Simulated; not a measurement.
# Br4Rb2I2Pd, LDA: a self-consistent calculation at fixed positions

Program: an electronic-structure code (development build), plane waves with its own PAW datasets. The cell is a slab in vacuum. It was generated, and needn't be a real material.

## Input

Lengths are in Å, energies in eV and positions fractional. Keys for the starting density, mixing and convergence are left out.

```yaml
crystal:
  lattice:
    - [7.119499, 0.0, 0.0]
    - [2.623573, -6.754389, 0.0]
    - [0.0, 0.0, 17.376486]
  atoms:
    - { symbol: Br, position: [0.477383, 0.047817, 0.181044] }
    - { symbol: Br, position: [0.061541, 0.449711, 0.167634] }
    - { symbol: Br, position: [0.834151, 0.260532, 0.037803] }
    - { symbol: Br, position: [0.232415, 0.84082, 0.029232] }
    - { symbol: Rb, position: [0.765958, 0.779085, 0.009362] }
    - { symbol: Rb, position: [0.532848, 0.556234, 0.183229] }
    - { symbol: I, position: [0.847871, 0.839225, 0.32157] }
    - { symbol: I, position: [0.979431, 0.998022, 0.224312] }
    - { symbol: Pd, position: [0.147689, 0.152662, 0.09604] }
kpoints:
  mp_grid: { grid: [3, 3, 1], shift: [0.5, 0.5, 0.0] }
magnetization:
  spin_polarized: false
scf:
  occupations: { method: fermi_dirac, width: 0.0103 }
  lower_state_search: "off"
hamiltonian:
  pseudopotentials: { kind: paw }
  xc: lda
basis:
  ecutwfc: 420
```

## Result

- Free energy: -38679.0701 eV per cell, -4297.6745 eV per atom (its zero depends on the PAW datasets)
- Energy extrapolated to zero smearing: -38679.0701 eV per cell
- Valence electrons: 98
- k-points at the start of the run: 5
- Spin: not polarised

Electrons near each atom are the smooth valence density's integral over a sphere (radii in Å: Br 1.40, Rb 1.40, I 1.40, Pd 1.40). The spheres may overlap, only waves up to 11 Å⁻¹ are summed, and the values aren't ionic charges.

| Atom | Electrons |
|---|---|
| Br 1 | 6.01 |
| Br 2 | 6.12 |
| Br 3 | 6.16 |
| Br 4 | 6.11 |
| Rb 5 | 7.42 |
| Rb 6 | 7.42 |
| I 7 | 15.23 |
| I 8 | 15.22 |
| Pd 9 | 17.44 |

Long-wave Fourier components of the smooth valence density, as its integral over the cell times exp(-iG·r), in electrons:

| h k l | d, Å | Re | Im |
|---|---|---|---|
| 0 0 1 | 17.377 | 41.8 | -65.1 |
| 0 0 2 | 8.688 | -12.0 | -30.9 |
| 0 1 0 | 6.754 | 29.8 | 4.75 |
| 1 0 0 | 6.636 | 30.2 | 5.98 |
| 0 1 1 | 6.295 | 10.5 | -32.3 |
| 0 1 -1 | 6.295 | 4.26 | 11.0 |
| 1 0 1 | 6.200 | 12.8 | -31.6 |
| 1 0 -1 | 6.200 | 3.37 | 11.4 |
| 1 1 0 | 5.927 | 1.66 | -5.73 |
| 0 0 3 | 5.792 | 1.89 | -3.50 |
| 1 1 1 | 5.609 | 3.15 | -25.4 |
| 1 1 -1 | 5.609 | -1.42 | -18.9 |
| 0 1 2 | 5.332 | -29.7 | -8.46 |
| 0 1 -2 | 5.332 | 14.1 | -3.09 |

This state isn't known to be the ground state.
